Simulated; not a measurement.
# NdB6, PBE: a self-consistent calculation at fixed positions

Program: an electronic-structure code (development build), plane waves with its own PAW datasets. The cell is strained, with displaced atoms. It was generated, and needn't be a real material.

## Input

Lengths are in Å, energies in eV and positions fractional. Keys for the starting density, mixing and convergence are left out.

```yaml
crystal:
  lattice:
    - [4.070605, -0.055772, 0.007652]
    - [-0.055772, 3.989528, -0.076096]
    - [0.007652, -0.076096, 4.137297]
  atoms:
    - { symbol: Nd, position: [0.004181, 0.009922, 0.012966], spin: 3.0 }
    - { symbol: B, position: [0.251622, 0.488248, 0.480136] }
    - { symbol: B, position: [0.533252, 0.229196, 0.507905] }
    - { symbol: B, position: [0.785508, 0.446039, 0.491962] }
    - { symbol: B, position: [0.50318, 0.807207, 0.490654] }
    - { symbol: B, position: [0.528414, 0.543221, 0.13745] }
    - { symbol: B, position: [0.515752, 0.521353, 0.781026] }
kpoints:
  mp_grid: { grid: [5, 5, 4], shift: [0.5, 0.5, 0.0] }
magnetization:
  spin_polarized: true
scf:
  occupations: { method: fermi_dirac }
hamiltonian:
  pseudopotentials: { kind: paw }
  xc: pbe
basis:
  ecutwfc: 420
```

## Result

- Free energy: -8266.0798 eV per cell, -1180.8685 eV per atom (its zero depends on the PAW datasets)
- Energy extrapolated to zero smearing: -8266.0092 eV per cell
- Valence electrons: 32
- k-points at the start of the run: 51
- Spin: collinear
- Total spin moment of the cell: about 3.5 μB

Electrons near each atom are the smooth valence density's integral over a sphere (radii in Å: Nd 1.40, B 1.15). The spheres may overlap, only waves up to 11 Å⁻¹ are summed, and the values aren't ionic charges. The spin moments are the program's own, from other spheres that don't overlap.

| Atom | Electrons | Spin moment, μB |
|---|---|---|
| Nd 1 | 11.58 | 3.25 |
| B 2 | 3.79 | 0.00 |
| B 3 | 4.31 | 0.00 |
| B 4 | 3.92 | 0.00 |
| B 5 | 3.68 | 0.00 |
| B 6 | 3.54 | 0.00 |
| B 7 | 4.19 | 0.00 |

Long-wave Fourier components of the smooth valence density, as the integral over the cell of the density times exp(-iG·r), in electrons:

| h k l | d, Å | Re | Im |
|---|---|---|---|
| 0 0 1 | 4.135 | 2.52 | -0.66 |
| 1 0 0 | 4.069 | 1.35 | 0.76 |
| 0 1 0 | 3.986 | 1.99 | -0.72 |
| 0 1 -1 | 2.925 | 7.08 | 1.36 |
| 1 0 1 | 2.905 | 7.54 | -1.21 |
| 1 0 -1 | 2.896 | 7.67 | 0.63 |
| 1 -1 0 | 2.888 | 7.46 | 0.60 |
| 0 1 1 | 2.818 | 6.98 | -0.06 |
| 1 1 0 | 2.809 | 8.16 | -1.27 |
| 1 -1 1 | 2.401 | 7.01 | 0.11 |
| 1 1 -1 | 2.350 | 5.57 | -0.81 |
| 1 -1 -1 | 2.336 | 6.14 | 0.24 |
| 1 1 1 | 2.298 | 5.02 | -0.82 |
| 0 0 2 | 2.067 | 5.40 | -0.70 |

This state isn't known to be the ground state. An open f shell has many self-consistent states, and a run often ends in a higher one.
